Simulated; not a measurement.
# Li3Au, PBE: a self-consistent calculation at fixed positions

Program: an electronic-structure code (development build), plane waves with its own PAW datasets. The cell is a known structure type with other elements put in, then strained and with its atoms displaced. It was generated, and needn't be a real material.

## Input

Lengths are in Å, energies in eV and positions fractional. Keys for the starting density, mixing and convergence are left out.

```yaml
crystal:
  lattice:
    - [4.041246, 0.023856, -0.010526]
    - [0.023856, 3.950335, 0.037188]
    - [-0.010526, 0.037188, 3.920934]
  atoms:
    - { symbol: Li, position: [0.026763, 0.518071, 0.490766] }
    - { symbol: Li, position: [0.50222, 0.988058, 0.488685] }
    - { symbol: Li, position: [0.510031, 0.486123, 0.017946] }
    - { symbol: Au, position: [0.995972, 0.006537, 0.015906] }
kpoints:
  mp_grid: { grid: [5, 5, 5], shift: [0.5, 0.0, 0.0] }
magnetization:
  spin_polarized: false
scf:
  occupations: { method: gaussian, width: 0.1562 }
  lower_state_search: "off"
hamiltonian:
  pseudopotentials: { kind: paw }
  xc: pbe
basis:
  ecutwfc: 420
```

## Result

- Free energy: -13764.8474 eV per cell, -3441.2118 eV per atom (its zero depends on the PAW datasets)
- Energy extrapolated to zero smearing: -13764.8391 eV per cell
- Valence electrons: 28
- k-points at the start of the run: 63
- Spin: not polarised

Electrons near each atom are the smooth valence density's integral over a sphere (radii in Å: Li 1.40, Au 1.40). The spheres may overlap, only waves up to 11 Å⁻¹ are summed, and the values aren't ionic charges.

| Atom | Electrons |
|---|---|
| Li 1 | 2.77 |
| Li 2 | 2.75 |
| Li 3 | 2.74 |
| Au 4 | 17.80 |

Long-wave Fourier components of the smooth valence density, as its integral over the cell times exp(-iG·r), in electrons:

| h k l | d, Å | Re | Im |
|---|---|---|---|
| 1 0 0 | 4.041 | 12.3 | 0.18 |
| 0 1 0 | 3.950 | 12.1 | -0.37 |
| 0 0 1 | 3.920 | 12.0 | -1.95 |
| 1 1 0 | 2.842 | 9.37 | 0.26 |
| 1 0 -1 | 2.821 | 9.18 | 1.55 |
| 0 1 1 | 2.809 | 9.08 | -1.86 |
| 1 -1 0 | 2.808 | 9.13 | 0.71 |
| 1 0 1 | 2.806 | 9.17 | -0.23 |
| 0 1 -1 | 2.756 | 8.97 | 0.00 |
| 1 1 1 | 2.312 | 13.4 | -1.29 |
| 1 -1 -1 | 2.302 | 13.3 | 0.95 |
| 1 1 -1 | 2.290 | 13.3 | 0.40 |
| 1 -1 1 | 2.264 | 13.2 | -0.72 |
| 2 0 0 | 2.021 | 11.5 | -0.37 |

This state isn't known to be the ground state.
